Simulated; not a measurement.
# Cl6MnCs2Na, a composed functional: a self-consistent calculation at fixed positions

Program: an electronic-structure code (development build), plane waves with its own PAW datasets. The cell is a known structure type with other elements put in, then strained and with its atoms displaced. It was generated, and needn't be a real material.

## Input

Lengths are in Å, energies in eV and positions fractional. Keys for the starting density, mixing and convergence are left out.

```yaml
crystal:
  lattice:
    - [0.065657, 7.022236, 0.014475]
    - [6.901571, 0.065657, 0.041451]
    - [3.453271, 3.53335, -5.050462]
  atoms:
    - { symbol: Cl, position: [0.21471, 0.238168, 0.553286] }
    - { symbol: Cl, position: [0.752902, 0.763373, 0.470417] }
    - { symbol: Mn, position: [0.014884, 0.049905, 0.951443] }
    - { symbol: Cs, position: [0.74298, 0.233506, 0.483692] }
    - { symbol: Cs, position: [0.256981, 0.705491, 0.534306] }
    - { symbol: Cl, position: [0.212186, 0.239816, 0.018107] }
    - { symbol: Cl, position: [0.207726, 0.730626, 0.047026] }
    - { symbol: Cl, position: [0.769921, 0.771305, 0.988771] }
    - { symbol: Cl, position: [0.77697, 0.193742, 0.999012] }
    - { symbol: Na, position: [0.490824, 0.514394, 0.981952] }
kpoints:
  mp_grid: { grid: [2, 2, 2], shift: [0, 0, 0] }
magnetization:
  spin_polarized: false
scf:
  occupations: { method: cold, width: 0.0283 }
hamiltonian:
  pseudopotentials: { kind: paw }
  xc:
    exchange: pbe
    correlation: pbe
    exx: { coeff: 0.165, omega: 0.136 }
basis:
  ecutwfc: 420
```

## Result

The hybrid ran on the mesh above. Its free energy and density were then corrected to a 3×3×4 mesh, by adding the change that a PBE run showed between the two meshes.

- Free energy: -23224.2404 eV per cell, -2322.4240 eV per atom (its zero depends on the PAW datasets)
- Valence electrons: 84
- k-points at the start of the run: 8
- Spin: not polarised

Electrons near each atom are the smooth valence density's integral over a sphere (radii in Å: Cl 1.28, Mn 1.40, Cs 1.40, Na 1.40). The spheres may overlap, only waves up to 11 Å⁻¹ are summed, and the values aren't ionic charges.

| Atom | Electrons |
|---|---|
| Cl 1 | 6.42 |
| Cl 2 | 6.26 |
| Mn 3 | 15.35 |
| Cs 4 | 6.71 |
| Cs 5 | 6.72 |
| Cl 6 | 6.31 |
| Cl 7 | 6.26 |
| Cl 8 | 6.27 |
| Cl 9 | 6.57 |
| Na 10 | 8.39 |

Long-wave Fourier components of the smooth valence density, as its integral over the cell times exp(-iG·r), in electrons:

| h k l | d, Å | Re | Im |
|---|---|---|---|
| 1 0 0 | 5.786 | 10.7 | -1.26 |
| 1 0 1 | 5.765 | 11.1 | 1.03 |
| 0 1 0 | 5.739 | 6.90 | -2.97 |
| 0 1 1 | 5.676 | 9.56 | -0.24 |
| 0 0 1 | 5.078 | 19.5 | 4.42 |
| 1 1 1 | 4.968 | 19.9 | -0.46 |
| 1 -1 0 | 4.876 | 20.5 | 10.2 |
| 1 1 0 | 3.572 | 16.7 | -1.80 |
| 1 1 2 | 3.531 | 17.1 | 4.85 |
| 1 -1 1 | 3.527 | 16.0 | 8.84 |
| 2 0 1 | 3.511 | 17.6 | 3.33 |
| 1 -1 -1 | 3.507 | 18.7 | -1.95 |
| 0 2 1 | 3.450 | 17.4 | -4.07 |
| 1 0 -1 | 3.054 | 4.05 | -3.60 |

This state isn't known to be the ground state.
